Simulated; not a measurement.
# IrSe, a composed functional: a self-consistent calculation at fixed positions

Program: an electronic-structure code (development build), plane waves with its own PAW datasets. The cell is a known structure type with other elements put in, at an estimated volume. It was generated, and needn't be a real material.

## Input

Lengths are in Å, energies in eV and positions fractional. Keys for the starting density, mixing and convergence are left out.

```yaml
crystal:
  lattice:
    - [0.0, 2.59498, 2.59498]
    - [2.59498, 0.0, 2.59498]
    - [2.59498, 2.59498, 0.0]
  atoms:
    - { symbol: Ir, position: [0.5, 0.5, 0.5], spin: 1.0 }
    - { symbol: Se, position: [0.0, 0.0, 0.0] }
kpoints:
  mp_grid: { grid: [4, 4, 4], shift: [0, 0, 0] }
magnetization:
  spin_polarized: true
scf:
  occupations: { method: fermi_dirac }
hamiltonian:
  pseudopotentials: { kind: paw }
  xc:
    exchange: pbe
    correlation: pbe
    exx: [{ coeff: 0.269, omega: 0.595 }, { coeff: 0.098 }]
basis:
  ecutwfc: 420
```

## Result

The hybrid ran on the mesh above. Its free energy and density were then corrected to a 6×6×6 mesh, by adding the change that a PBE run showed between the two meshes.

- Free energy: -17405.8753 eV per cell, -8702.9377 eV per atom (its zero depends on the PAW datasets)
- Valence electrons: 33
- k-points at the start of the run: 8
- Spin: collinear
- Total spin moment of the cell: about 0.0 μB

Electrons near each atom are the smooth valence density's integral over a sphere (radii in Å: Ir 1.40, Se 1.40). The spheres may overlap, only waves up to 11 Å⁻¹ are summed, and the values aren't ionic charges. The spin moments are the program's own, from other spheres that don't overlap.

| Atom | Electrons | Spin moment, μB |
|---|---|---|
| Ir 1 | 16.02 | -0.04 |
| Se 2 | 15.20 | 0.00 |

Long-wave Fourier components of the smooth valence density, as its integral over the cell times exp(-iG·r), in electrons:

| h k l | d, Å | Re | Im |
|---|---|---|---|
| 0 0 1 | 2.996 | 0.83 | 0.00 |
| 0 1 0 | 2.996 | 0.83 | 0.00 |
| 1 0 0 | 2.996 | 0.83 | 0.00 |
| 1 1 1 | 2.996 | 0.83 | 0.00 |
| 0 1 1 | 2.595 | 18.2 | 0.00 |
| 1 0 1 | 2.595 | 18.2 | 0.00 |
| 1 1 0 | 2.595 | 18.2 | 0.00 |
| 0 1 -1 | 1.835 | 11.9 | 0.00 |
| 1 0 -1 | 1.835 | 11.9 | 0.00 |
| 1 1 2 | 1.835 | 11.9 | 0.00 |
| 1 2 1 | 1.835 | 11.9 | 0.00 |
| 1 -1 0 | 1.835 | 11.9 | 0.00 |
| 2 1 1 | 1.835 | 11.9 | 0.00 |
| 0 1 2 | 1.565 | 2.68 | 0.00 |

This state isn't known to be the ground state.
